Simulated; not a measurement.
# Sc2Fe4, PBE: a self-consistent calculation at fixed positions

Program: an electronic-structure code (development build), plane waves with its own PAW datasets. The cell is strained, with displaced atoms. It was generated, and needn't be a real material.

## Input

Lengths are in Å, energies in eV and positions fractional. Keys for the starting density, mixing and convergence are left out.

```yaml
crystal:
  lattice:
    - [0.01706, 3.506155, 3.466458]
    - [3.505219, -0.013768, 3.497286]
    - [3.539033, 3.570797, -0.047582]
  atoms:
    - { symbol: Sc, position: [0.989278, 0.001201, 0.004533] }
    - { symbol: Sc, position: [0.260645, 0.243672, 0.249591] }
    - { symbol: Fe, position: [0.628597, 0.631367, 0.618018] }
    - { symbol: Fe, position: [0.130649, 0.615145, 0.633407] }
    - { symbol: Fe, position: [0.635961, 0.619301, 0.112399] }
    - { symbol: Fe, position: [0.625672, 0.122428, 0.613945] }
kpoints:
  mp_grid: { grid: [5, 5, 5], shift: [0.5, 0.5, 0.0] }
magnetization:
  spin_polarized: false
scf:
  occupations: { method: fermi_dirac }
  lower_state_search: "off"
hamiltonian:
  pseudopotentials: { kind: paw }
  xc: pbe
basis:
  ecutwfc: 420
```

## Result

- Free energy: -22194.3215 eV per cell, -3699.0536 eV per atom (its zero depends on the PAW datasets)
- Energy extrapolated to zero smearing: -22194.1244 eV per cell
- Valence electrons: 86
- k-points at the start of the run: 63
- Spin: not polarised

Electrons near each atom are the smooth valence density's integral over a sphere (radii in Å: Sc 1.40, Fe 1.40). The spheres may overlap, only waves up to 11 Å⁻¹ are summed, and the values aren't ionic charges.

| Atom | Electrons |
|---|---|
| Sc 1 | 9.63 |
| Sc 2 | 9.62 |
| Fe 3 | 15.91 |
| Fe 4 | 15.91 |
| Fe 5 | 15.90 |
| Fe 6 | 15.91 |

Long-wave Fourier components of the smooth valence density, as the integral over the cell of the density times exp(-iG·r), in electrons:

| h k l | d, Å | Re | Im |
|---|---|---|---|
| 0 0 1 | 4.122 | -10.6 | 10.7 |
| 0 1 0 | 4.070 | -10.8 | 10.3 |
| 1 1 1 | 4.049 | -9.41 | -11.6 |
| 1 0 0 | 4.023 | -10.7 | 11.9 |
| 1 0 1 | 3.544 | 2.08 | 0.73 |
| 0 1 1 | 3.513 | -2.34 | -0.68 |
| 1 1 0 | 3.505 | -1.68 | 0.64 |
| 0 1 -1 | 2.520 | 10.6 | 1.62 |
| 1 1 2 | 2.513 | 10.5 | -0.91 |
| 1 0 -1 | 2.487 | 10.5 | 0.05 |
| 1 -1 0 | 2.478 | 10.4 | 0.14 |
| 1 2 1 | 2.476 | 10.5 | 1.00 |
| 2 1 1 | 2.465 | 10.4 | 1.63 |
| 1 0 2 | 2.156 | 14.7 | 19.9 |

This state isn't known to be the ground state. Spin polarisation was switched off, and a magnetic state may lie much lower.
